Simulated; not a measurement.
# Bi4MnSe2, r2SCAN with spin-orbit coupling: a self-consistent calculation at fixed positions

Program: an electronic-structure code (development build), plane waves with its own PAW datasets. The cell is a known structure type with other elements put in, at an estimated volume. It was generated, and needn't be a real material.

## Input

Lengths are in Å, energies in eV and positions fractional. Keys for the starting density, mixing and convergence are left out.

```yaml
crystal:
  lattice:
    - [0.0, 6.152474, 0.0]
    - [6.152474, 0.0, 0.0]
    - [3.076237, 3.076237, -5.831626]
  atoms:
    - { symbol: Bi, position: [0.382, 0.361, 0.766] }
    - { symbol: Bi, position: [0.639, 0.148, 0.234] }
    - { symbol: Bi, position: [0.852, 0.873, 0.766] }
    - { symbol: Bi, position: [0.127, 0.618, 0.234] }
    - { symbol: Mn, position: [0.25, 0.75, 0.5] }
    - { symbol: Se, position: [0.75, 0.25, 0.5] }
    - { symbol: Se, position: [0.0, 0.0, 0.0] }
kpoints:
  mp_grid: { grid: [4, 4, 3], shift: [0.5, 0.5, 0.0] }
magnetization:
  noncollinear: true
  spin_orbit: true
scf:
  occupations: { method: fermi_dirac }
hamiltonian:
  pseudopotentials: { kind: paw_fr }
  xc: r2scan
basis:
  ecutwfc: 500
```

## Result

- Free energy: -64356.0072 eV per cell, -9193.7153 eV per atom (its zero depends on the PAW datasets)
- Energy extrapolated to zero smearing: -64355.8837 eV per cell
- Valence electrons: 107
- k-points at the start of the run: 24
- Spin: spinor wavefunctions, with every site's spin moment under 0.01 μB

Electrons near each atom are the smooth valence density's integral over a sphere (radii in Å: Bi 1.40, Mn 1.40, Se 1.40). The spheres may overlap, only waves up to 11 Å⁻¹ are summed, and the values aren't ionic charges.

| Atom | Electrons |
|---|---|
| Bi 1 | 12.96 |
| Bi 2 | 12.96 |
| Bi 3 | 12.96 |
| Bi 4 | 12.96 |
| Mn 5 | 14.21 |
| Se 6 | 15.29 |
| Se 7 | 15.27 |

Long-wave Fourier components of the smooth valence density, as its integral over the cell times exp(-iG·r), in electrons:

| h k l | d, Å | Re | Im |
|---|---|---|---|
| 0 0 1 | 5.832 | -8.51 | 0.00 |
| 0 1 0 | 5.442 | 12.9 | -2.76 |
| 0 1 1 | 5.442 | 12.9 | 2.76 |
| 1 0 0 | 5.442 | 12.9 | 2.76 |
| 1 0 1 | 5.442 | 12.9 | -2.76 |
| 1 1 1 | 4.351 | -12.6 | 0.00 |
| 1 -1 0 | 4.351 | -12.6 | 0.00 |
| 1 1 0 | 3.487 | 35.0 | 36.2 |
| 1 1 2 | 3.487 | 35.0 | -36.2 |
| 1 -1 1 | 3.487 | 35.0 | 36.2 |
| 1 -1 -1 | 3.487 | 35.0 | -36.2 |
| 0 1 2 | 3.287 | 12.0 | 1.39 |
| 0 1 -1 | 3.287 | 12.0 | -1.39 |
| 1 0 2 | 3.287 | 12.0 | -1.39 |

A later search on this cell and these settings reached a state 340 meV per atom lower, so the state above isn't the ground state.
